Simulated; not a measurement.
# B6Re8, r2SCAN: a self-consistent calculation at fixed positions

Program: an electronic-structure code (development build), plane waves with its own PAW datasets. The cell is a known structure type with other elements put in, at an estimated volume. It was generated, and needn't be a real material.

## Input

Lengths are in Å, energies in eV and positions fractional. Keys for the starting density, mixing and convergence are left out.

```yaml
crystal:
  lattice:
    - [3.475214, 2.637955, 0.0]
    - [3.475214, -2.637955, 0.0]
    - [1.947043, 0.0, -8.22695]
  atoms:
    - { symbol: B, position: [0.1554, 0.3094, 0.5604] }
    - { symbol: B, position: [0.6906, 0.8446, 0.9396] }
    - { symbol: B, position: [0.8446, 0.6906, 0.4396] }
    - { symbol: B, position: [0.3094, 0.1554, 0.0604] }
    - { symbol: Re, position: [0.7719, 0.6329, 0.7136] }
    - { symbol: Re, position: [0.3671, 0.2281, 0.7864] }
    - { symbol: Re, position: [0.2281, 0.3671, 0.2864] }
    - { symbol: Re, position: [0.6329, 0.7719, 0.2136] }
    - { symbol: B, position: [0.9358, 0.0642, 0.75] }
    - { symbol: B, position: [0.0642, 0.9358, 0.25] }
    - { symbol: Re, position: [0.2923, 0.7961, 0.5165] }
    - { symbol: Re, position: [0.2039, 0.7077, 0.9835] }
    - { symbol: Re, position: [0.7077, 0.2039, 0.4835] }
    - { symbol: Re, position: [0.7961, 0.2923, 0.0165] }
kpoints:
  mp_grid: { grid: [4, 4, 3], shift: [0.0, 0.0, 0.5] }
magnetization:
  spin_polarized: false
scf:
  occupations: { method: fermi_dirac }
  lower_state_search: "off"
hamiltonian:
  pseudopotentials: { kind: paw }
  xc: r2scan
basis:
  ecutwfc: 500
```

## Result

- Free energy: -87986.9513 eV per cell, -6284.7822 eV per atom (its zero depends on the PAW datasets)
- Energy extrapolated to zero smearing: -87986.8266 eV per cell
- Valence electrons: 138
- k-points at the start of the run: 17
- Spin: not polarised

Electrons near each atom are the smooth valence density's integral over a sphere (radii in Å: B 1.15, Re 1.40). The spheres may overlap, only waves up to 11 Å⁻¹ are summed, and the values aren't ionic charges.

| Atom | Electrons |
|---|---|
| B 1 | 3.42 |
| B 2 | 3.42 |
| B 3 | 3.42 |
| B 4 | 3.42 |
| Re 5 | 14.16 |
| Re 6 | 14.16 |
| Re 7 | 14.16 |
| Re 8 | 14.16 |
| B 9 | 3.09 |
| B 10 | 3.09 |
| Re 11 | 14.07 |
| Re 12 | 14.07 |
| Re 13 | 14.07 |
| Re 14 | 14.07 |

Long-wave Fourier components of the smooth valence density, as its integral over the cell times exp(-iG·r), in electrons:

| h k l | d, Å | Re | Im |
|---|---|---|---|
| 0 1 0 | 4.160 | -6.67 | 0.00 |
| 1 0 0 | 4.160 | -6.67 | 0.00 |
| 0 0 2 | 4.114 | 5.23 | 0.00 |
| 0 1 1 | 3.944 | -1.83 | 0.00 |
| 1 0 1 | 3.944 | 1.83 | 0.00 |
| 0 1 -1 | 3.517 | -6.30 | 0.00 |
| 1 0 -1 | 3.517 | 6.30 | 0.00 |
| 1 1 0 | 3.382 | -2.35 | 0.00 |
| 0 1 2 | 3.157 | 16.2 | 0.00 |
| 1 0 2 | 3.157 | 16.2 | 0.00 |
| 1 1 2 | 2.969 | 32.4 | 0.00 |
| 0 1 -2 | 2.737 | -2.87 | 0.00 |
| 1 0 -2 | 2.737 | -2.87 | 0.00 |
| 1 -1 0 | 2.638 | -6.03 | 0.00 |

This state isn't known to be the ground state.
